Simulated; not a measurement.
# CRh2B2Ta, PBE: a self-consistent calculation at fixed positions

Program: an electronic-structure code (development build), plane waves with its own PAW datasets. The cell is a known structure type with other elements put in, then strained and with its atoms displaced. It was generated, and needn't be a real material.

## Input

Lengths are in Å, energies in eV and positions fractional. Keys for the starting density, mixing and convergence are left out.

```yaml
crystal:
  lattice:
    - [0.013231, 3.651963, 0.043634]
    - [3.615869, 0.013231, -0.000291]
    - [1.814935, 1.774827, -4.801037]
  atoms:
    - { symbol: C, position: [0.013642, 0.021064, 0.003583] }
    - { symbol: Rh, position: [0.778338, 0.261563, 0.48464] }
    - { symbol: Rh, position: [0.269429, 0.704364, 0.51808] }
    - { symbol: B, position: [0.150909, 0.120098, 0.738725] }
    - { symbol: B, position: [0.821132, 0.831769, 0.292111] }
    - { symbol: Ta, position: [0.485982, 0.473372, 0.021378] }
kpoints:
  mp_grid: { grid: [5, 5, 4], shift: [0.0, 0.0, 0.5] }
magnetization:
  spin_polarized: false
scf:
  occupations: { method: fermi_dirac }
  lower_state_search: "off"
hamiltonian:
  pseudopotentials: { kind: paw }
  xc: pbe
basis:
  ecutwfc: 420
```

## Result

- Free energy: -23299.0489 eV per cell, -3883.1748 eV per atom (its zero depends on the PAW datasets)
- Energy extrapolated to zero smearing: -23299.0014 eV per cell
- Valence electrons: 57
- k-points at the start of the run: 50
- Spin: not polarised

Electrons near each atom are the smooth valence density's integral over a sphere (radii in Å: C 1.06, Rh 1.40, B 1.15, Ta 1.40). The spheres may overlap, only waves up to 11 Å⁻¹ are summed, and the values aren't ionic charges.

| Atom | Electrons |
|---|---|
| C 1 | 4.58 |
| Rh 2 | 17.07 |
| Rh 3 | 17.09 |
| B 4 | 4.11 |
| B 5 | 4.07 |
| Ta 6 | 10.90 |

Long-wave Fourier components of the smooth valence density, as its integral over the cell times exp(-iG·r), in electrons:

| h k l | d, Å | Re | Im |
|---|---|---|---|
| 0 0 1 | 4.822 | -16.0 | -1.06 |
| 1 0 0 | 3.442 | -2.38 | -0.88 |
| 1 0 1 | 3.388 | -0.34 | -0.28 |
| 0 1 1 | 3.386 | -0.72 | -0.37 |
| 0 1 0 | 3.385 | -6.79 | -1.77 |
| 1 1 1 | 2.579 | -8.97 | 1.49 |
| 1 -1 0 | 2.560 | -8.08 | 4.19 |
| 1 0 -1 | 2.442 | -6.89 | -1.25 |
| 0 0 2 | 2.411 | 21.3 | -1.21 |
| 0 1 2 | 2.403 | -3.91 | 0.29 |
| 0 1 -1 | 2.402 | 0.54 | -1.54 |
| 1 0 2 | 2.385 | -7.20 | 1.30 |
| 1 1 0 | 2.290 | 21.2 | -0.12 |
| 1 -1 -1 | 2.277 | 21.1 | -3.66 |

This state isn't known to be the ground state.
